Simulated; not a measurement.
# FeSb2O6, a composed functional: a self-consistent calculation at fixed positions

Program: an electronic-structure code (development build), plane waves with its own PAW datasets. The cell is a known structure type with other elements put in, at an estimated volume. It was generated, and needn't be a real material.

## Input

Lengths are in Å, energies in eV and positions fractional. Keys for the starting density, mixing and convergence are left out.

```yaml
crystal:
  lattice:
    - [4.87377512, 0.0, 0.0]
    - [-2.43688756, 4.22081518, 0.0]
    - [0.0, 0.0, 4.91325505]
  atoms:
    - { symbol: Fe, position: [0.0, 0.0, 0.0] }
    - { symbol: Sb, position: [0.3333, 0.6667, 0.5] }
    - { symbol: Sb, position: [0.6667, 0.3333, 0.5] }
    - { symbol: O, position: [0.6243, 0.0, 0.2913] }
    - { symbol: O, position: [0.0, 0.6243, 0.2913] }
    - { symbol: O, position: [0.3757, 0.3757, 0.2913] }
    - { symbol: O, position: [0.0, 0.3757, 0.7087] }
    - { symbol: O, position: [0.3757, 0.0, 0.7087] }
    - { symbol: O, position: [0.6243, 0.6243, 0.7087] }
kpoints:
  mp_grid: { grid: [4, 4, 4], shift: [0.0, 0.0, 0.0] }
magnetization:
  spin_polarized: false
scf:
  occupations: { method: gaussian, width: 0.0452 }
  lower_state_search: "off"
hamiltonian:
  pseudopotentials: { kind: paw }
  xc: { exchange: r2scan, correlation: pbe }
basis:
  ecutwfc: 500
```

## Result

- Free energy: -20887.2576 eV per cell, -2320.8064 eV per atom (its zero depends on the PAW datasets)
- Energy extrapolated to zero smearing: -20887.2576 eV per cell
- Valence electrons: 82
- k-points at the start of the run: 24
- Spin: not polarised

Electrons near each atom are the smooth valence density's integral over a sphere (radii in Å: Fe 1.40, Sb 1.40, O 0.95). The spheres may overlap, only waves up to 11 Å⁻¹ are summed, and the values aren't ionic charges.

| Atom | Electrons |
|---|---|
| Fe 1 | 14.78 |
| Sb 2 | 15.50 |
| Sb 3 | 15.50 |
| O 4 | 6.01 |
| O 5 | 6.01 |
| O 6 | 6.01 |
| O 7 | 6.01 |
| O 8 | 6.01 |
| O 9 | 6.01 |

Long-wave Fourier components of the smooth valence density, as the integral over the cell of the density times exp(-iG·r), in electrons:

| h k l | d, Å | Re | Im |
|---|---|---|---|
| 0 0 1 | 4.913 | -18.0 | 0.00 |
| 1 0 0 | 4.221 | -2.20 | 0.00 |
| 0 1 0 | 4.221 | -2.20 | 0.00 |
| 1 -1 0 | 4.221 | -2.21 | 0.00 |
| 1 0 1 | 3.202 | 21.8 | 0.00 |
| 1 0 -1 | 3.202 | 21.8 | 0.00 |
| 0 1 1 | 3.202 | 21.8 | 0.00 |
| 0 1 -1 | 3.202 | 21.8 | 0.00 |
| 1 -1 1 | 3.202 | 21.8 | 0.00 |
| 1 -1 -1 | 3.202 | 21.8 | 0.00 |
| 0 0 2 | 2.457 | 4.67 | 0.00 |
| 1 1 0 | 2.437 | 13.6 | 0.00 |
| 2 -1 0 | 2.437 | 13.6 | 0.00 |
| 1 -2 0 | 2.437 | 13.6 | 0.00 |

This state isn't known to be the ground state. Spin polarisation was switched off, and a magnetic state may lie much lower.
